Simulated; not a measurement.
# V4Ga10Br, PBE: a self-consistent calculation at fixed positions

Program: an electronic-structure code (development build), plane waves with its own PAW datasets. The cell is a crystal's, with a point defect. It was generated, and needn't be a real material.

## Input

Lengths are in Å, energies in eV and positions fractional. Keys for the starting density, mixing and convergence are left out.

```yaml
crystal:
  lattice:
    - [9.049166, 0.19204, -0.046036]
    - [0.19204, 8.975037, 0.097637]
    - [-0.013824, 0.029319, 2.792987]
  atoms:
    - { symbol: V, position: [0.286136, 0.82088, 0.514203] }
    - { symbol: V, position: [0.205203, 0.314865, 0.506294] }
    - { symbol: V, position: [0.67192, 0.166027, 0.547656] }
    - { symbol: V, position: [0.814423, 0.695477, 0.517866] }
    - { symbol: Ga, position: [0.290928, 0.564574, 0.029652] }
    - { symbol: Ga, position: [0.427976, 0.274056, 0.982531] }
    - { symbol: Ga, position: [0.699933, 0.448328, 0.063753] }
    - { symbol: Ga, position: [0.563167, 0.727152, 0.960285] }
    - { symbol: Ga, position: [0.80581, 0.93944, 0.907998] }
    - { symbol: Ga, position: [0.945997, 0.179378, 0.037245] }
    - { symbol: Ga, position: [0.195112, 0.029764, 0.987378] }
    - { symbol: Ga, position: [0.050209, 0.782001, 0.993223] }
    - { symbol: Ga, position: [0.507576, 0.003415, 0.933988] }
    - { symbol: Ga, position: [0.96997, 0.479815, 0.01837] }
    - { symbol: Br, position: [0.497281, 0.487358, 0.242287] }
kpoints:
  mp_grid: { grid: [2, 2, 6], shift: [0.0, 0.5, 0.0] }
magnetization:
  spin_polarized: false
scf:
  occupations: { method: fermi_dirac }
  lower_state_search: "off"
hamiltonian:
  pseudopotentials: { kind: paw }
  xc: pbe
basis:
  ecutwfc: 420
```

## Result

- Free energy: -52255.1668 eV per cell, -3483.6778 eV per atom (its zero depends on the PAW datasets)
- Energy extrapolated to zero smearing: -52255.0417 eV per cell
- Valence electrons: 189
- k-points at the start of the run: 12
- Spin: not polarised

Electrons near each atom are the smooth valence density's integral over a sphere (radii in Å: V 1.40, Ga 1.40, Br 1.40). The spheres may overlap, only waves up to 11 Å⁻¹ are summed, and the values aren't ionic charges.

| Atom | Electrons |
|---|---|
| V 1 | 12.34 |
| V 2 | 12.16 |
| V 3 | 12.26 |
| V 4 | 12.31 |
| Ga 5 | 12.67 |
| Ga 6 | 12.74 |
| Ga 7 | 12.92 |
| Ga 8 | 12.35 |
| Ga 9 | 12.32 |
| Ga 10 | 12.08 |
| Ga 11 | 12.31 |
| Ga 12 | 12.25 |
| Ga 13 | 12.30 |
| Ga 14 | 12.11 |
| Br 15 | 7.42 |

Long-wave Fourier components of the smooth valence density, as its integral over the cell times exp(-iG·r), in electrons:

| h k l | d, Å | Re | Im |
|---|---|---|---|
| 1 0 0 | 9.043 | -4.42 | 0.57 |
| 0 1 0 | 8.967 | 1.04 | 2.63 |
| 1 1 0 | 6.508 | -1.82 | 4.32 |
| 1 -1 0 | 6.235 | 1.20 | -4.48 |
| 2 0 0 | 4.521 | -9.43 | 1.26 |
| 0 2 0 | 4.484 | -4.79 | 1.21 |
| 2 1 0 | 4.108 | -2.97 | -9.87 |
| 1 2 0 | 4.087 | 9.03 | 5.36 |
| 2 -1 0 | 3.970 | 2.44 | -0.93 |
| 1 -2 0 | 3.950 | -11.7 | 2.13 |
| 2 2 0 | 3.254 | -9.03 | -4.79 |
| 2 -2 0 | 3.118 | -9.32 | 5.28 |
| 3 0 0 | 3.014 | -1.78 | 15.7 |
| 0 3 0 | 2.989 | -6.47 | -9.15 |

This state isn't known to be the ground state.
